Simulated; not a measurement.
# Ag, PBE: a self-consistent calculation at fixed positions

Program: an electronic-structure code (development build), plane waves with its own PAW datasets. The system is an isolated atom, molecule or cluster in a periodic box.

## Input

Lengths are in Å, energies in eV and positions fractional. Keys for the starting density, mixing and convergence are left out.

```yaml
crystal:
  lattice:
    - [9.227263, 0.0, 0.0]
    - [0.0, 9.208569, 0.0]
    - [0.0, 0.0, 6.533148]
  atoms:
    - { symbol: Ag, position: [0.824487, 0.018262, 0.598279] }
kpoints:
  mp_grid: { grid: [1, 1, 1], shift: [0.0, 0.0, 0.0] }
magnetization:
  spin_polarized: false
scf:
  occupations: { method: fermi_dirac }
  lower_state_search: "off"
hamiltonian:
  pseudopotentials: { kind: paw }
  xc: pbe
basis:
  ecutwfc: 420
```

## Result

- Free energy: -7588.0489 eV per cell, -7588.0489 eV per atom (its zero depends on the PAW datasets)
- Energy extrapolated to zero smearing: -7587.9796 eV per cell
- Valence electrons: 19
- k-points at the start of the run: 1
- Spin: not polarised

Electrons near each atom are the smooth valence density's integral over a sphere (radii in Å: Ag 1.40). The spheres may overlap, only waves up to 11 Å⁻¹ are summed, and the values aren't ionic charges.

| Atom | Electrons |
|---|---|
| Ag 1 | 17.78 |

Long-wave Fourier components of the smooth valence density, as its integral over the cell times exp(-iG·r), in electrons:

| h k l | d, Å | Re | Im |
|---|---|---|---|
| 1 0 0 | 9.227 | 8.15 | 16.1 |
| 0 1 0 | 9.209 | 17.9 | -2.07 |
| 0 0 1 | 6.533 | -14.0 | 9.96 |
| 1 1 0 | 6.518 | 9.48 | 14.4 |
| 1 -1 0 | 6.518 | 5.96 | 16.2 |
| 1 0 1 | 5.332 | -14.6 | -7.67 |
| 1 0 -1 | 5.332 | 2.45 | -16.3 |
| 0 1 1 | 5.328 | -12.2 | 11.0 |
| 0 1 -1 | 5.328 | -14.4 | -7.92 |
| 1 1 1 | 4.614 | -14.7 | -5.70 |
| 1 1 -1 | 4.614 | 0.55 | -15.7 |
| 1 -1 1 | 4.614 | -13.0 | -8.89 |
| 1 -1 -1 | 4.614 | 4.11 | -15.2 |
| 2 0 0 | 4.614 | -9.35 | 12.7 |

This state isn't known to be the ground state.
